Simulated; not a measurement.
# Se3, a composed functional: a self-consistent calculation at fixed positions

Program: an electronic-structure code (development build), plane waves with its own PAW datasets. The cell matches entry 9011648 of the Crystallography Open Database, at 0.992 times its volume per atom.

## Input

Lengths are in Å, energies in eV and positions fractional. Keys for the starting density, mixing and convergence are left out.

```yaml
crystal:
  lattice:
    - [4.355665, 0.0, 0.0]
    - [-2.177832, 3.772117, 0.0]
    - [0.0, 0.0, 4.943999]
  atoms:
    - { symbol: Se, position: [0.2254, 0.0, 0.33333] }
    - { symbol: Se, position: [0.0, 0.2254, 0.66666] }
    - { symbol: Se, position: [0.7746, 0.7746, 0.0] }
kpoints:
  mp_grid: { grid: [3, 3, 2], shift: [0, 0, 0] }
magnetization:
  spin_polarized: false
scf:
  occupations: { method: fermi_dirac, width: 0.035 }
hamiltonian:
  pseudopotentials: { kind: paw }
  xc: { preset: r2scan0, exx: 0.093 }
basis:
  ecutwfc: 500
```

## Result

The hybrid ran on the mesh above. Its free energy and density were then corrected to a 5×5×4 mesh, by adding the change that an r2SCAN run showed between the two meshes.

- Free energy: -16433.4863 eV per cell, -5477.8288 eV per atom (its zero depends on the PAW datasets)
- Valence electrons: 48
- k-points at the start of the run: 6
- Spin: not polarised

Electrons near each atom are the smooth valence density's integral over a sphere (radii in Å: Se 1.40). The spheres may overlap, only waves up to 11 Å⁻¹ are summed, and the values aren't ionic charges.

| Atom | Electrons |
|---|---|
| Se 1 | 14.98 |
| Se 2 | 14.98 |
| Se 3 | 14.98 |

Long-wave Fourier components of the smooth valence density, as its integral over the cell times exp(-iG·r), in electrons:

| h k l | d, Å | Re | Im |
|---|---|---|---|
| 0 1 0 | 3.772 | 16.0 | 0.00 |
| 1 0 0 | 3.772 | 16.0 | 0.00 |
| 1 -1 0 | 3.772 | 16.0 | 0.00 |
| 0 1 1 | 2.999 | 4.63 | 8.02 |
| 0 1 -1 | 2.999 | -13.8 | 24.0 |
| 1 0 1 | 2.999 | -13.8 | 24.0 |
| 1 0 -1 | 2.999 | 4.63 | 8.02 |
| 1 -1 1 | 2.999 | -9.27 | 0.00 |
| 1 -1 -1 | 2.999 | 27.6 | 0.00 |
| 1 1 0 | 2.178 | -5.50 | -13.9 |
| 1 -2 0 | 2.178 | -5.50 | -13.9 |
| 2 -1 0 | 2.178 | -5.50 | 13.9 |
| 0 1 2 | 2.068 | -10.4 | 17.9 |
| 0 1 -2 | 2.068 | 3.60 | 6.23 |

This state isn't known to be the ground state.
